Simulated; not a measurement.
# O2Cs2HCl4, PBE: a self-consistent calculation at fixed positions

Program: an electronic-structure code (development build), plane waves with its own PAW datasets. The cell is a known structure type with other elements put in, at an estimated volume. It was generated, and needn't be a real material.

## Input

Lengths are in Å, energies in eV and positions fractional. Keys for the starting density, mixing and convergence are left out.

```yaml
crystal:
  lattice:
    - [5.89185, 3.805081, 0.0]
    - [5.89185, -3.805081, 0.0]
    - [0.999614, 0.0, -5.65753]
  atoms:
    - { symbol: O, position: [0.1162, 0.1162, 0.7638] }
    - { symbol: O, position: [0.8838, 0.8838, 0.2362] }
    - { symbol: Cs, position: [0.6653, 0.6653, 0.67746] }
    - { symbol: Cs, position: [0.3347, 0.3347, 0.32254] }
    - { symbol: H, position: [0.0, 0.0, 0.0] }
    - { symbol: Cl, position: [0.64765, 0.15025, 0.7943] }
    - { symbol: Cl, position: [0.84975, 0.35235, 0.2057] }
    - { symbol: Cl, position: [0.35235, 0.84975, 0.2057] }
    - { symbol: Cl, position: [0.15025, 0.64765, 0.7943] }
kpoints:
  mp_grid: { grid: [3, 3, 3], shift: [0.5, 0.5, 0.5] }
magnetization:
  spin_polarized: false
scf:
  occupations: { method: fermi_dirac, width: 0.0523 }
  lower_state_search: "off"
hamiltonian:
  pseudopotentials: { kind: paw }
  xc: pbe
basis:
  ecutwfc: 420
```

## Result

- Free energy: -16804.8322 eV per cell, -1867.2036 eV per atom (its zero depends on the PAW datasets)
- Energy extrapolated to zero smearing: -16804.7108 eV per cell
- Valence electrons: 59
- k-points at the start of the run: 10
- Spin: not polarised

Electrons near each atom are the smooth valence density's integral over a sphere (radii in Å: O 0.95, Cs 1.40, H 0.66, Cl 1.28). The spheres may overlap, only waves up to 11 Å⁻¹ are summed, and the values aren't ionic charges.

| Atom | Electrons |
|---|---|
| O 1 | 5.15 |
| O 2 | 5.15 |
| Cs 3 | 6.69 |
| Cs 4 | 6.69 |
| H 5 | 0.35 |
| Cl 6 | 5.99 |
| Cl 7 | 5.99 |
| Cl 8 | 5.99 |
| Cl 9 | 5.99 |

Long-wave Fourier components of the smooth valence density, as its integral over the cell times exp(-iG·r), in electrons:

| h k l | d, Å | Re | Im |
|---|---|---|---|
| 1 0 0 | 6.364 | 2.20 | 0.00 |
| 0 1 0 | 6.364 | 2.20 | 0.00 |
| 1 1 0 | 5.802 | 2.74 | 0.00 |
| 0 0 1 | 5.657 | 2.54 | 0.00 |
| 1 1 1 | 4.457 | 4.31 | 0.00 |
| 0 1 1 | 4.444 | 2.49 | 0.00 |
| 1 0 1 | 4.444 | 2.49 | 0.00 |
| 1 0 -1 | 4.041 | 3.83 | 0.00 |
| 0 1 -1 | 4.041 | 3.83 | 0.00 |
| 1 -1 0 | 3.805 | 1.05 | 0.00 |
| 1 1 -1 | 3.739 | 4.02 | 0.00 |
| 1 2 0 | 3.448 | 2.78 | 0.00 |
| 2 1 0 | 3.448 | 2.78 | 0.00 |
| 2 0 0 | 3.182 | -6.23 | 0.00 |

This state isn't known to be the ground state.
